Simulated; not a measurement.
# Cm2O4, PBE +U: a self-consistent calculation at fixed positions

Program: an electronic-structure code (development build), plane waves with its own PAW datasets. The cell is a known structure type with other elements put in, at an estimated volume. It was generated, and needn't be a real material.

## Input

Lengths are in Å, energies in eV and positions fractional. Keys for the starting density, mixing and convergence are left out.

```yaml
crystal:
  lattice:
    - [2.67961075, 2.67961075, 0.0]
    - [-2.67961075, 2.67961075, 0.0]
    - [0.0, 0.0, 5.35922151]
  atoms:
    - { symbol: Cm, position: [0.0, 0.0, 0.0], spin: 6.0 }
    - { symbol: Cm, position: [0.5, 0.5, 0.5], spin: -6.0 }
    - { symbol: O, position: [0.5, 0.0, 0.25] }
    - { symbol: O, position: [0.0, 0.5, 0.75] }
    - { symbol: O, position: [0.5, 0.0, 0.75] }
    - { symbol: O, position: [0.0, 0.5, 0.25] }
kpoints:
  mp_grid: { grid: [5, 5, 4], shift: [0.0, 0.0, 0.5] }
magnetization:
  spin_polarized: true
scf:
  occupations: { method: fermi_dirac, width: 0.0186 }
hamiltonian:
  pseudopotentials: { kind: paw }
  xc: pbe
  hubbard:
    projectors: all-electron-ortho-atomic
    sites: [{ species: Cm, l: f, u_eff: 6.98 }]
basis:
  ecutwfc: 420
```

## Result

- Free energy: -34661.7692 eV per cell, -5776.9615 eV per atom (its zero depends on the PAW datasets)
- Energy extrapolated to zero smearing: -34661.7669 eV per cell
- Valence electrons: 60
- k-points at the start of the run: 12
- Spin: collinear
- Total spin moment of the cell: about -12.0 μB

Electrons near each atom are the smooth valence density's integral over a sphere (radii in Å: Cm 1.40, O 0.95). The spheres may overlap, only waves up to 11 Å⁻¹ are summed, and the values aren't ionic charges. The spin moments are the program's own, from other spheres that don't overlap.

| Atom | Electrons | Spin moment, μB |
|---|---|---|
| Cm 1 | 15.56 | -6.23 |
| Cm 2 | 15.56 | -6.23 |
| O 3 | 5.68 | 0.39 |
| O 4 | 5.68 | 0.39 |
| O 5 | 5.68 | 0.39 |
| O 6 | 5.68 | 0.39 |

Long-wave Fourier components of the smooth valence density, as its integral over the cell times exp(-iG·r), in electrons:

| h k l | d, Å | Re | Im |
|---|---|---|---|
| 0 1 1 | 3.094 | 19.8 | 0.00 |
| 0 1 -1 | 3.094 | 19.8 | 0.00 |
| 1 0 1 | 3.094 | 19.8 | 0.00 |
| 1 0 -1 | 3.094 | 19.8 | 0.00 |
| 0 0 2 | 2.680 | 0.24 | 0.00 |
| 1 1 0 | 2.680 | 0.25 | 0.00 |
| 1 -1 0 | 2.680 | 0.25 | 0.00 |
| 1 1 2 | 1.895 | 21.0 | 0.00 |
| 1 1 -2 | 1.895 | 21.0 | 0.00 |
| 1 -1 2 | 1.895 | 21.0 | 0.00 |
| 1 -1 -2 | 1.895 | 21.0 | 0.00 |
| 0 2 0 | 1.895 | 21.0 | 0.00 |
| 2 0 0 | 1.895 | 21.0 | 0.00 |
| 0 1 3 | 1.616 | 6.71 | 0.00 |

This state isn't known to be the ground state. An open f shell has many self-consistent states, and a run often ends in a higher one.
